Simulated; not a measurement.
# Sr4Mo2V2O12, PBE +U: a self-consistent calculation at fixed positions

Program: an electronic-structure code (development build), plane waves with its own PAW datasets. The cell is a known structure type with other elements put in, at an estimated volume. It was generated, and needn't be a real material.

## Input

Lengths are in Å, energies in eV and positions fractional. Keys for the starting density, mixing and convergence are left out.

```yaml
crystal:
  lattice:
    - [0.00036517, 5.49121312, 0.0]
    - [10.98349197, 0.0, 0.0]
    - [2.74416623, 2.74497496, -3.90629308]
  atoms:
    - { symbol: Sr, position: [0.2477, 0.37525, 0.5028] }
    - { symbol: Sr, position: [0.2477, 0.87525, 0.5028] }
    - { symbol: Sr, position: [0.7523, 0.12475, 0.4972] }
    - { symbol: Sr, position: [0.7523, 0.62475, 0.4972] }
    - { symbol: Mo, position: [0.0, 0.0, 0.0], spin: 2.0 }
    - { symbol: Mo, position: [0.0, 0.5, 0.0], spin: -2.0 }
    - { symbol: V, position: [0.5, 0.25, 0.0], spin: 2.0 }
    - { symbol: V, position: [0.5, 0.75, 0.0], spin: -2.0 }
    - { symbol: O, position: [0.25133, 0.116465, 0.51034] }
    - { symbol: O, position: [0.25133, 0.616465, 0.51034] }
    - { symbol: O, position: [0.74867, 0.383535, 0.48966] }
    - { symbol: O, position: [0.74867, 0.883535, 0.48966] }
    - { symbol: O, position: [0.20984, 0.134375, 0.009] }
    - { symbol: O, position: [0.20984, 0.634375, 0.009] }
    - { symbol: O, position: [0.79016, 0.365625, 0.991] }
    - { symbol: O, position: [0.79016, 0.865625, 0.991] }
    - { symbol: O, position: [0.27428, 0.392055, 0.98446] }
    - { symbol: O, position: [0.27428, 0.892055, 0.98446] }
    - { symbol: O, position: [0.72572, 0.107945, 0.01554] }
    - { symbol: O, position: [0.72572, 0.607945, 0.01554] }
kpoints:
  mp_grid: { grid: [4, 2, 5], shift: [0.0, 0.5, 0.0] }
magnetization:
  spin_polarized: true
scf:
  occupations: { method: fermi_dirac }
hamiltonian:
  pseudopotentials: { kind: paw }
  xc: pbe
  hubbard:
    projectors: all-electron-ortho-atomic
    sites: [{ species: V, l: d, u_eff: 6.57 }]
basis:
  ecutwfc: 420
```

## Result

- Free energy: -36735.5492 eV per cell, -1836.7775 eV per atom (its zero depends on the PAW datasets)
- Energy extrapolated to zero smearing: -36735.5460 eV per cell
- Valence electrons: 166
- k-points at the start of the run: 20
- Spin: collinear
- Total spin moment of the cell: about 0.0 μB

Electrons near each atom are the smooth valence density's integral over a sphere (radii in Å: Sr 1.40, Mo 1.40, V 1.40, O 0.95). The spheres may overlap, only waves up to 11 Å⁻¹ are summed, and the values aren't ionic charges. The spin moments are the program's own, from other spheres that don't overlap.

| Atom | Electrons | Spin moment, μB |
|---|---|---|
| Sr 1 | 8.09 | 0.00 |
| Sr 2 | 8.09 | 0.00 |
| Sr 3 | 8.09 | 0.00 |
| Sr 4 | 8.09 | 0.00 |
| Mo 5 | 13.94 | 0.00 |
| Mo 6 | 13.94 | 0.00 |
| V 7 | 13.02 | 1.96 |
| V 8 | 13.02 | -1.96 |
| O 9 | 5.79 | -0.03 |
| O 10 | 5.79 | 0.03 |
| O 11 | 5.79 | -0.03 |
| O 12 | 5.79 | 0.03 |
| O 13 | 5.79 | -0.02 |
| O 14 | 5.79 | 0.02 |
| O 15 | 5.79 | -0.02 |
| O 16 | 5.79 | 0.02 |
| O 17 | 5.79 | -0.03 |
| O 18 | 5.79 | 0.03 |
| O 19 | 5.79 | -0.03 |
| O 20 | 5.79 | 0.03 |

Long-wave Fourier components of the smooth valence density, as its integral over the cell times exp(-iG·r), in electrons:

| h k l | d, Å | Re | Im |
|---|---|---|---|
| 0 2 0 | 4.494 | 4.14 | 0.00 |
| 1 0 0 | 4.493 | 2.01 | 0.00 |
| 1 0 1 | 4.492 | 4.37 | 0.00 |
| 0 2 1 | 4.492 | -3.01 | 0.00 |
| 0 0 1 | 3.906 | 34.5 | 0.00 |
| 1 2 1 | 3.883 | 33.8 | 0.00 |
| 1 -2 0 | 3.883 | 33.0 | 0.00 |
| 1 2 0 | 2.755 | 28.1 | 0.00 |
| 1 -2 1 | 2.754 | 28.7 | 0.00 |
| 1 -2 -1 | 2.754 | 27.4 | 0.00 |
| 1 2 2 | 2.753 | 28.7 | 0.00 |
| 0 4 1 | 2.746 | 30.4 | 0.00 |
| 2 0 1 | 2.746 | 30.9 | 0.00 |
| 0 2 -1 | 2.353 | -1.31 | 0.00 |

This state isn't known to be the ground state.
